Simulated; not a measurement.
# S4Sb4Mn4, LDA with spin-orbit coupling: a self-consistent calculation at fixed positions

Program: an electronic-structure code (development build), plane waves with its own PAW datasets. The cell is a known structure type with other elements put in, at an estimated volume. It was generated, and needn't be a real material.

## Input

Lengths are in Å, energies in eV and positions fractional. Keys for the starting density, mixing and convergence are left out.

```yaml
crystal:
  lattice:
    - [7.500858, 0.0, 0.0]
    - [0.0, 8.918274, 0.0]
    - [0.0, 0.0, 3.609568]
  atoms:
    - { symbol: S, position: [0.8404, 0.0498, 0.25] }
    - { symbol: S, position: [0.1596, 0.9502, 0.75] }
    - { symbol: S, position: [0.3404, 0.4502, 0.25] }
    - { symbol: S, position: [0.6596, 0.5498, 0.75] }
    - { symbol: Sb, position: [0.1189, 0.1243, 0.25] }
    - { symbol: Sb, position: [0.8811, 0.8757, 0.75] }
    - { symbol: Sb, position: [0.6189, 0.3757, 0.25] }
    - { symbol: Sb, position: [0.3811, 0.6243, 0.75] }
    - { symbol: Mn, position: [0.508, 0.8276, 0.25] }
    - { symbol: Mn, position: [0.492, 0.1724, 0.75] }
    - { symbol: Mn, position: [0.008, 0.6724, 0.25] }
    - { symbol: Mn, position: [0.992, 0.3276, 0.75] }
kpoints:
  mp_grid: { grid: [3, 2, 5], shift: [0.0, 0.0, 0.0] }
magnetization:
  noncollinear: true
  spin_orbit: true
scf:
  occupations: { method: fermi_dirac }
hamiltonian:
  pseudopotentials: { kind: paw_fr }
  xc: lda
basis:
  ecutwfc: 420
```

## Result

- Free energy: -44174.9059 eV per cell, -3681.2422 eV per atom (its zero depends on the PAW datasets)
- Energy extrapolated to zero smearing: -44174.3654 eV per cell
- Valence electrons: 144
- k-points at the start of the run: 12
- Spin: spinor wavefunctions, with every site's spin moment under 0.01 μB

Electrons near each atom are the smooth valence density's integral over a sphere (radii in Å: S 1.32, Sb 1.40, Mn 1.40). The spheres may overlap, only waves up to 11 Å⁻¹ are summed, and the values aren't ionic charges.

| Atom | Electrons |
|---|---|
| S 1 | 5.69 |
| S 2 | 5.69 |
| S 3 | 5.69 |
| S 4 | 5.69 |
| Sb 5 | 13.55 |
| Sb 6 | 13.55 |
| Sb 7 | 13.55 |
| Sb 8 | 13.55 |
| Mn 9 | 14.00 |
| Mn 10 | 14.00 |
| Mn 11 | 14.00 |
| Mn 12 | 14.00 |

Long-wave Fourier components of the smooth valence density, as its integral over the cell times exp(-iG·r), in electrons:

| h k l | d, Å | Re | Im |
|---|---|---|---|
| 1 1 0 | 5.740 | 11.0 | 0.00 |
| 1 -1 0 | 5.740 | 11.0 | 0.00 |
| 0 2 0 | 4.459 | -14.7 | 0.00 |
| 1 2 0 | 3.833 | -23.5 | 0.00 |
| 1 -2 0 | 3.833 | 23.5 | 0.00 |
| 2 0 0 | 3.750 | 43.9 | 0.00 |
| 2 1 0 | 3.457 | -20.2 | 0.00 |
| 2 -1 0 | 3.457 | 20.2 | 0.00 |
| 0 1 1 | 3.346 | 8.05 | 0.00 |
| 0 1 -1 | 3.346 | -8.05 | 0.00 |
| 1 1 1 | 3.056 | -7.70 | 0.00 |
| 1 1 -1 | 3.056 | 7.70 | 0.00 |
| 1 -1 1 | 3.056 | -7.70 | 0.00 |
| 1 -1 -1 | 3.056 | 7.70 | 0.00 |

A later search on this cell and these settings reached a lower state, so the state above isn't the ground state.
